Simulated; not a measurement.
# Pr2Fe4, PBE: a self-consistent calculation at fixed positions

Program: an electronic-structure code (development build), plane waves with its own PAW datasets. The cell matches entry 1523021 of the Crystallography Open Database, at 0.977 times its volume per atom.

## Input

Lengths are in Å, energies in eV and positions fractional. Keys for the starting density, mixing and convergence are left out.

```yaml
crystal:
  lattice:
    - [0.0, 3.825286, 3.825286]
    - [3.825286, 0.0, 3.825286]
    - [3.825286, 3.825286, 0.0]
  atoms:
    - { symbol: Pr, position: [0.0, 0.0, 0.0] }
    - { symbol: Pr, position: [0.25, 0.25, 0.25] }
    - { symbol: Fe, position: [0.625, 0.625, 0.625] }
    - { symbol: Fe, position: [0.125, 0.625, 0.625] }
    - { symbol: Fe, position: [0.625, 0.625, 0.125] }
    - { symbol: Fe, position: [0.625, 0.125, 0.625] }
kpoints:
  mp_grid: { grid: [4, 4, 4], shift: [0.0, 0.0, 0.0] }
magnetization:
  spin_polarized: false
scf:
  occupations: { method: fermi_dirac }
  lower_state_search: "off"
hamiltonian:
  pseudopotentials: { kind: paw }
  xc: pbe
basis:
  ecutwfc: 420
```

## Result

- Free energy: -31788.5998 eV per cell, -5298.1000 eV per atom (its zero depends on the PAW datasets)
- Energy extrapolated to zero smearing: -31788.1449 eV per cell
- Valence electrons: 90
- k-points at the start of the run: 8
- Spin: not polarised

Electrons near each atom are the smooth valence density's integral over a sphere (radii in Å: Pr 1.40, Fe 1.40). The spheres may overlap, only waves up to 11 Å⁻¹ are summed, and the values aren't ionic charges.

| Atom | Electrons |
|---|---|
| Pr 1 | 10.49 |
| Pr 2 | 10.49 |
| Fe 3 | 15.50 |
| Fe 4 | 15.50 |
| Fe 5 | 15.50 |
| Fe 6 | 15.50 |

Long-wave Fourier components of the smooth valence density, as its integral over the cell times exp(-iG·r), in electrons:

| h k l | d, Å | Re | Im |
|---|---|---|---|
| 0 1 0 | 4.417 | -10.7 | 10.7 |
| 1 0 0 | 4.417 | -10.7 | 10.7 |
| 1 1 1 | 4.417 | -10.7 | -10.7 |
| 0 0 1 | 4.417 | -10.7 | 10.7 |
| 1 -1 0 | 2.705 | 9.38 | 0.00 |
| 0 1 -1 | 2.705 | 9.38 | 0.00 |
| 1 0 -1 | 2.705 | 9.38 | 0.00 |
| 1 2 1 | 2.705 | 9.38 | 0.00 |
| 2 1 1 | 2.705 | 9.38 | 0.00 |
| 1 1 2 | 2.705 | 9.38 | 0.00 |
| 0 1 2 | 2.307 | 16.9 | 16.9 |
| 0 2 1 | 2.307 | 16.9 | 16.9 |
| 1 0 2 | 2.307 | 16.9 | 16.9 |
| 1 2 0 | 2.307 | 16.9 | 16.9 |

This state isn't known to be the ground state.
